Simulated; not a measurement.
# Co9Hg2Ru, a composed functional: a self-consistent calculation at fixed positions

Program: an electronic-structure code (development build), plane waves with its own PAW datasets. The cell is a crystal's, with a point defect. It was generated, and needn't be a real material.

## Input

Lengths are in Å, energies in eV and positions fractional. Keys for the starting density, mixing and convergence are left out.

```yaml
crystal:
  lattice:
    - [4.945117, 0.011644, -0.0122]
    - [-2.462475, 4.275446, 0.000133]
    - [-0.022006, -0.012427, 8.862594]
  atoms:
    - { symbol: Co, position: [0.388605, 0.369434, 0.227772] }
    - { symbol: Co, position: [0.936316, 0.333854, 0.706809] }
    - { symbol: Co, position: [0.701679, 0.997523, 0.259586] }
    - { symbol: Co, position: [0.715712, 0.693932, 0.784633] }
    - { symbol: Co, position: [0.010862, 0.625704, 0.248253] }
    - { symbol: Co, position: [0.295248, 0.916535, 0.746173] }
    - { symbol: Co, position: [0.990982, 0.950508, 0.008199] }
    - { symbol: Co, position: [0.015978, 0.97517, 0.521437] }
    - { symbol: Hg, position: [0.392801, 0.710024, 0.510604] }
    - { symbol: Hg, position: [0.625469, 0.270494, 0.974986] }
    - { symbol: Ru, position: [0.409076, 0.733484, 0.000257] }
    - { symbol: Co, position: [0.634801, 0.3597, 0.497262] }
kpoints:
  mp_grid: { grid: [4, 4, 2], shift: [0.0, 0.5, 0.0] }
magnetization:
  spin_polarized: false
scf:
  occupations: { method: fermi_dirac }
  lower_state_search: "off"
hamiltonian:
  pseudopotentials: { kind: paw }
  xc: { exchange: { b88: 0.57, rpw86: 0.43 }, correlation: pbesol }
basis:
  ecutwfc: 420
```

## Result

- Free energy: -80000.2299 eV per cell, -6666.6858 eV per atom (its zero depends on the PAW datasets)
- Energy extrapolated to zero smearing: -79999.5956 eV per cell
- Valence electrons: 209
- k-points at the start of the run: 16
- Spin: not polarised

Electrons near each atom are the smooth valence density's integral over a sphere (radii in Å: Co 1.39, Hg 1.40, Ru 1.40). The spheres may overlap, only waves up to 11 Å⁻¹ are summed, and the values aren't ionic charges.

| Atom | Electrons |
|---|---|
| Co 1 | 16.30 |
| Co 2 | 16.38 |
| Co 3 | 16.26 |
| Co 4 | 16.58 |
| Co 5 | 16.21 |
| Co 6 | 16.58 |
| Co 7 | 16.45 |
| Co 8 | 16.35 |
| Hg 9 | 18.77 |
| Hg 10 | 18.96 |
| Ru 11 | 15.19 |
| Co 12 | 16.40 |

Long-wave Fourier components of the smooth valence density, as its integral over the cell times exp(-iG·r), in electrons:

| h k l | d, Å | Re | Im |
|---|---|---|---|
| 0 0 1 | 8.863 | -1.18 | 4.44 |
| 0 0 2 | 4.431 | 2.92 | -6.85 |
| 1 0 0 | 4.291 | -9.06 | 14.3 |
| 0 1 0 | 4.281 | 6.40 | 15.7 |
| 1 -1 0 | 4.274 | -4.06 | -9.47 |
| 1 0 -1 | 3.871 | -1.88 | -0.54 |
| 0 1 -1 | 3.859 | 14.5 | -6.48 |
| 1 -1 -1 | 3.854 | -4.48 | 2.92 |
| 1 0 1 | 3.853 | -6.55 | 10.1 |
| 0 1 1 | 3.851 | 0.33 | 7.04 |
| 1 -1 1 | 3.845 | 9.45 | -11.7 |
| 1 0 -2 | 3.091 | -2.40 | 9.35 |
| 0 1 -2 | 3.083 | 19.6 | -2.19 |
| 1 -1 -2 | 3.080 | 6.49 | -7.59 |

This state isn't known to be the ground state.
